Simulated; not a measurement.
# CdAs2B6, r2SCAN: a self-consistent calculation at fixed positions

Program: an electronic-structure code (development build), plane waves with its own PAW datasets. The cell is a known structure type with other elements put in, then strained and with its atoms displaced. It was generated, and needn't be a real material.

## Input

Lengths are in Å, energies in eV and positions fractional. Keys for the starting density, mixing and convergence are left out.

```yaml
crystal:
  lattice:
    - [4.747992, -0.136946, -0.06795]
    - [-2.492595, 4.125806, -0.01127]
    - [-0.0685, -0.052668, 4.763194]
  atoms:
    - { symbol: Cd, position: [0.992891, 0.995666, 0.996341] }
    - { symbol: As, position: [0.381323, 0.700793, 0.514731] }
    - { symbol: As, position: [0.641096, 0.332474, 0.500749] }
    - { symbol: B, position: [0.628728, 0.02016, 0.29547] }
    - { symbol: B, position: [0.991229, 0.599924, 0.293895] }
    - { symbol: B, position: [0.397263, 0.381532, 0.299002] }
    - { symbol: B, position: [0.995864, 0.346166, 0.711769] }
    - { symbol: B, position: [0.380566, 0.990376, 0.693433] }
    - { symbol: B, position: [0.641987, 0.652558, 0.67393] }
kpoints:
  mp_grid: { grid: [5, 5, 4], shift: [0.5, 0.0, 0.0] }
magnetization:
  spin_polarized: false
scf:
  occupations: { method: fermi_dirac }
  lower_state_search: "off"
hamiltonian:
  pseudopotentials: { kind: paw }
  xc: r2scan
basis:
  ecutwfc: 500
```

## Result

- Free energy: -18903.0485 eV per cell, -2100.3387 eV per atom (its zero depends on the PAW datasets)
- Energy extrapolated to zero smearing: -18902.9898 eV per cell
- Valence electrons: 68
- k-points at the start of the run: 51
- Spin: not polarised

Electrons near each atom are the smooth valence density's integral over a sphere (radii in Å: Cd 1.40, As 1.40, B 1.15). The spheres may overlap, only waves up to 11 Å⁻¹ are summed, and the values aren't ionic charges.

| Atom | Electrons |
|---|---|
| Cd 1 | 19.25 |
| As 2 | 16.90 |
| As 3 | 17.00 |
| B 4 | 3.54 |
| B 5 | 3.13 |
| B 6 | 3.74 |
| B 7 | 2.97 |
| B 8 | 3.86 |
| B 9 | 4.23 |

Long-wave Fourier components of the smooth valence density, as its integral over the cell times exp(-iG·r), in electrons:

| h k l | d, Å | Re | Im |
|---|---|---|---|
| 0 0 1 | 4.761 | -12.3 | 1.47 |
| 1 -1 0 | 4.200 | 4.93 | 0.21 |
| 0 1 0 | 4.051 | 5.08 | 1.17 |
| 1 0 0 | 3.991 | -2.09 | 2.41 |
| 1 -1 -1 | 3.172 | 23.4 | 0.50 |
| 1 -1 1 | 3.128 | 20.7 | 0.71 |
| 0 1 -1 | 3.122 | 23.5 | -1.23 |
| 1 0 -1 | 3.115 | 27.9 | -0.47 |
| 0 1 1 | 3.050 | 20.7 | -0.10 |
| 1 0 1 | 3.005 | 28.6 | -0.85 |
| 1 -2 0 | 2.408 | 25.6 | 2.19 |
| 0 0 2 | 2.380 | 24.0 | -1.43 |
| 2 -1 0 | 2.370 | 24.7 | 0.43 |
| 1 1 0 | 2.290 | 23.8 | -2.16 |

This state isn't known to be the ground state.
